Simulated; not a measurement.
# Ba5Al5Ge5H5, PBE: a self-consistent calculation at fixed positions

Program: an electronic-structure code (development build), plane waves with its own PAW datasets. The cell is a slab in vacuum. It was generated, and needn't be a real material.

## Input

Lengths are in Å, energies in eV and positions fractional. Keys for the starting density, mixing and convergence are left out.

```yaml
crystal:
  lattice:
    - [4.413203, 0.0, 0.0]
    - [2.042188, -6.646527, 0.0]
    - [0.0, 0.0, 31.7230609]
  atoms:
    - { symbol: Ba, position: [0.060838, 0.033347, 0.27723986] }
    - { symbol: Ba, position: [0.322797, 0.408944, 0.37123693] }
    - { symbol: Ba, position: [0.658204, 0.71868, 0.46993486] }
    - { symbol: Ba, position: [0.917346, 0.08892, 0.56765407] }
    - { symbol: Ba, position: [0.226491, 0.422901, 0.66172913] }
    - { symbol: Al, position: [0.76775, 0.604463, 0.29658556] }
    - { symbol: Al, position: [0.0142, 0.983944, 0.38770121] }
    - { symbol: Al, position: [0.31077, 0.314179, 0.48404946] }
    - { symbol: Al, position: [0.574953, 0.659662, 0.58175742] }
    - { symbol: Al, position: [0.902052, 0.998164, 0.67202709] }
    - { symbol: Ge, position: [0.352613, 0.46708, 0.26794388] }
    - { symbol: Ge, position: [0.65346, 0.800074, 0.36641157] }
    - { symbol: Ge, position: [0.964404, 0.137672, 0.46425152] }
    - { symbol: Ge, position: [0.172942, 0.499584, 0.55723087] }
    - { symbol: Ge, position: [0.52518, 0.86197, 0.65011796] }
    - { symbol: H, position: [0.898011, 0.203731, 0.35780031] }
    - { symbol: H, position: [0.260864, 0.510777, 0.45339933] }
    - { symbol: H, position: [0.514068, 0.886495, 0.54944984] }
    - { symbol: H, position: [0.842663, 0.220927, 0.64489061] }
    - { symbol: H, position: [0.092543, 0.567937, 0.73205612] }
kpoints:
  mp_grid: { grid: [4, 3, 1], shift: [0.0, 0.5, 0.0] }
magnetization:
  spin_polarized: false
scf:
  occupations: { method: fermi_dirac }
  lower_state_search: "off"
hamiltonian:
  pseudopotentials: { kind: paw }
  xc: pbe
efield:
  axis: 3
  dipole_correction: true
  amplitude: 0.021
basis:
  ecutwfc: 420
```

## Result

- Free energy: -53993.8424 eV per cell, -2699.6921 eV per atom (its zero depends on the PAW datasets)
- Energy extrapolated to zero smearing: -53993.7584 eV per cell
- Valence electrons: 140
- k-points at the start of the run: 7
- Spin: not polarised

Electrons near each atom are the smooth valence density's integral over a sphere (radii in Å: Ba 1.40, Al 1.40, Ge 1.40, H 0.66). The spheres may overlap, only waves up to 11 Å⁻¹ are summed, and the values aren't ionic charges.

| Atom | Electrons |
|---|---|
| Ba 1 | 7.33 |
| Ba 2 | 7.38 |
| Ba 3 | 7.37 |
| Ba 4 | 7.39 |
| Ba 5 | 7.38 |
| Al 6 | 2.05 |
| Al 7 | 2.11 |
| Al 8 | 2.23 |
| Al 9 | 2.10 |
| Al 10 | 2.11 |
| Ge 11 | 12.85 |
| Ge 12 | 13.02 |
| Ge 13 | 13.02 |
| Ge 14 | 13.00 |
| Ge 15 | 13.05 |
| H 16 | 0.68 |
| H 17 | 0.71 |
| H 18 | 0.65 |
| H 19 | 0.68 |
| H 20 | 0.55 |

Long-wave Fourier components of the smooth valence density, as the integral over the cell of the density times exp(-iG·r), in electrons:

| h k l | d, Å | Re | Im |
|---|---|---|---|
| 0 0 1 | 31.723 | -91.4 | -17.4 |
| 0 0 2 | 15.861 | 6.02 | 1.16 |
| 0 0 3 | 10.574 | 25.5 | 19.0 |
| 0 0 4 | 7.931 | -4.84 | -5.72 |
| 0 1 0 | 6.646 | -6.03 | 4.48 |
| 0 1 1 | 6.505 | -2.73 | 3.27 |
| 0 1 -1 | 6.505 | 2.23 | -8.14 |
| 0 0 5 | 6.345 | -9.06 | -17.1 |
| 0 1 2 | 6.130 | 5.52 | -3.04 |
| 0 1 -2 | 6.130 | 7.22 | -6.44 |
| 0 1 3 | 5.627 | 5.48 | 1.29 |
| 0 1 -3 | 5.627 | -3.04 | 27.6 |
| 0 0 6 | 5.287 | 2.46 | 7.96 |
| 0 1 4 | 5.094 | -10.1 | -2.34 |

This state isn't known to be the ground state.
